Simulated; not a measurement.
# Ge8Er4Ir4, r2SCAN: a self-consistent calculation at fixed positions

Program: an electronic-structure code (development build), plane waves with its own PAW datasets. The cell is strained, with displaced atoms. It was generated, and needn't be a real material.

## Input

Lengths are in Å, energies in eV and positions fractional. Keys for the starting density, mixing and convergence are left out.

```yaml
crystal:
  lattice:
    - [0.032968, 0.305123, 9.194674]
    - [4.264288, 0.032884, 0.015661]
    - [2.177566, 7.652562, -4.316639]
  atoms:
    - { symbol: Ge, position: [0.587622, 0.357845, 0.17872] }
    - { symbol: Ge, position: [0.392204, 0.663408, 0.800983] }
    - { symbol: Er, position: [0.720455, 0.826052, 0.453433] }
    - { symbol: Er, position: [0.247353, 0.211063, 0.579486] }
    - { symbol: Ge, position: [0.6458, 0.220172, 0.603496] }
    - { symbol: Ge, position: [0.041089, 0.794934, 0.378805] }
    - { symbol: Ge, position: [0.38811, 0.785413, 0.396005] }
    - { symbol: Ge, position: [0.943282, 0.218124, 0.575677] }
    - { symbol: Ir, position: [0.377918, 0.31864, 0.307599] }
    - { symbol: Ir, position: [0.090972, 0.677456, 0.676917] }
    - { symbol: Ir, position: [0.589985, 0.679628, 0.716646] }
    - { symbol: Ir, position: [0.887109, 0.256748, 0.282085] }
    - { symbol: Ge, position: [0.101693, 0.446908, 0.117068] }
    - { symbol: Ge, position: [0.916788, 0.583141, 0.837673] }
    - { symbol: Er, position: [0.271798, 0.037932, 0.996794] }
    - { symbol: Er, position: [0.72711, 0.970189, 0.970187] }
kpoints:
  mp_grid: { grid: [3, 5, 3], shift: [0.5, 0.5, 0.5] }
magnetization:
  spin_polarized: false
scf:
  occupations: { method: fermi_dirac, width: 0.0121 }
  lower_state_search: standard
hamiltonian:
  pseudopotentials: { kind: paw }
  xc: r2scan
basis:
  ecutwfc: 500
```

## Result

- Free energy: -130610.6619 eV per cell, -8163.1664 eV per atom (its zero depends on the PAW datasets)
- Energy extrapolated to zero smearing: -130610.6289 eV per cell
- Valence electrons: 268
- k-points at the start of the run: 23
- Spin: not polarised

Electrons near each atom are the smooth valence density's integral over a sphere (radii in Å: Ge 1.40, Er 1.40, Ir 1.40). The spheres may overlap, only waves up to 11 Å⁻¹ are summed, and the values aren't ionic charges.

| Atom | Electrons |
|---|---|
| Ge 1 | 13.02 |
| Ge 2 | 13.45 |
| Er 3 | 20.28 |
| Er 4 | 20.21 |
| Ge 5 | 13.29 |
| Ge 6 | 13.57 |
| Ge 7 | 13.63 |
| Ge 8 | 13.45 |
| Ir 9 | 16.46 |
| Ir 10 | 16.36 |
| Ir 11 | 16.35 |
| Ir 12 | 16.30 |
| Ge 13 | 13.22 |
| Ge 14 | 13.14 |
| Er 15 | 19.92 |
| Er 16 | 19.97 |

Long-wave Fourier components of the smooth valence density, as its integral over the cell times exp(-iG·r), in electrons:

| h k l | d, Å | Re | Im |
|---|---|---|---|
| 1 0 0 | 8.150 | -1.14 | -0.61 |
| 0 0 1 | 7.775 | -31.5 | 7.36 |
| 1 0 -1 | 7.678 | -2.71 | -2.52 |
| 1 0 1 | 4.651 | -4.71 | -3.18 |
| 2 0 -1 | 4.589 | -29.9 | 5.24 |
| 1 0 -2 | 4.387 | 17.4 | 9.10 |
| 0 1 1 | 4.128 | -29.7 | -3.60 |
| 0 1 0 | 4.096 | 5.45 | -1.17 |
| 2 0 0 | 4.075 | -19.5 | -2.93 |
| 0 0 2 | 3.887 | 9.22 | -0.95 |
| 1 1 0 | 3.877 | -17.3 | 4.55 |
| 1 -1 -1 | 3.857 | -10.0 | -5.77 |
| 2 0 -2 | 3.839 | -0.94 | -12.9 |
| 1 1 1 | 3.530 | 4.75 | -9.67 |

This state isn't known to be the ground state.
